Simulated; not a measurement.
# Ru4Yb2, a composed functional: a self-consistent calculation at fixed positions

Program: an electronic-structure code (development build), plane waves with its own PAW datasets. The cell is a known structure type with other elements put in, at an estimated volume. It was generated, and needn't be a real material.

## Input

Lengths are in Å, energies in eV and positions fractional. Keys for the starting density, mixing and convergence are left out.

```yaml
crystal:
  lattice:
    - [0.0, 3.740681, 3.740681]
    - [3.740681, 0.0, 3.740681]
    - [3.740681, 3.740681, 0.0]
  atoms:
    - { symbol: Ru, position: [0.625, 0.625, 0.625], spin: 2.0 }
    - { symbol: Ru, position: [0.125, 0.625, 0.625], spin: 2.0 }
    - { symbol: Ru, position: [0.625, 0.625, 0.125], spin: 2.0 }
    - { symbol: Ru, position: [0.625, 0.125, 0.625], spin: 2.0 }
    - { symbol: Yb, position: [0.0, 0.0, 0.0], spin: 1.0 }
    - { symbol: Yb, position: [0.25, 0.25, 0.25], spin: 1.0 }
kpoints:
  mp_grid: { grid: [4, 4, 4], shift: [0, 0, 0] }
magnetization:
  spin_polarized: true
scf:
  occupations: { method: gaussian, width: 0.0108 }
hamiltonian:
  pseudopotentials: { kind: paw }
  xc:
    exchange: pbe
    correlation: pbe
    exx: { coeff: 0.416, omega: 0.222 }
basis:
  ecutwfc: 420
```

## Result

- Free energy: -51114.5230 eV per cell, -8519.0872 eV per atom (its zero depends on the PAW datasets)
- Energy extrapolated to zero smearing: -51114.5228 eV per cell
- Valence electrons: 112
- k-points at the start of the run: 8
- Spin: collinear
- Total spin moment of the cell: about 7.1 μB

Electrons near each atom are the smooth valence density's integral over a sphere (radii in Å: Ru 1.40, Yb 1.40). The spheres may overlap, only waves up to 11 Å⁻¹ are summed, and the values aren't ionic charges. The spin moments are the program's own, from other spheres that don't overlap.

| Atom | Electrons | Spin moment, μB |
|---|---|---|
| Ru 1 | 15.31 | 1.57 |
| Ru 2 | 15.31 | 1.57 |
| Ru 3 | 15.31 | 1.57 |
| Ru 4 | 15.31 | 1.57 |
| Yb 5 | 21.94 | 0.70 |
| Yb 6 | 21.94 | 0.70 |

Long-wave Fourier components of the smooth valence density, as the integral over the cell of the density times exp(-iG·r), in electrons:

| h k l | d, Å | Re | Im |
|---|---|---|---|
| 0 0 1 | 4.319 | 1.81 | -1.81 |
| 0 1 0 | 4.319 | 1.81 | -1.81 |
| 1 0 0 | 4.319 | 1.81 | -1.81 |
| 1 1 1 | 4.319 | 1.81 | 1.81 |
| 0 1 -1 | 2.645 | 29.8 | 0.00 |
| 1 0 -1 | 2.645 | 29.7 | 0.00 |
| 1 1 2 | 2.645 | 29.8 | 0.00 |
| 1 2 1 | 2.645 | 29.7 | 0.00 |
| 1 -1 0 | 2.645 | 29.8 | 0.00 |
| 2 1 1 | 2.645 | 29.8 | 0.00 |
| 0 1 2 | 2.256 | 23.0 | 23.0 |
| 0 2 1 | 2.256 | 23.0 | 23.0 |
| 1 0 2 | 2.256 | 23.0 | 23.0 |
| 1 1 -1 | 2.256 | 23.0 | -23.0 |

This state isn't known to be the ground state.
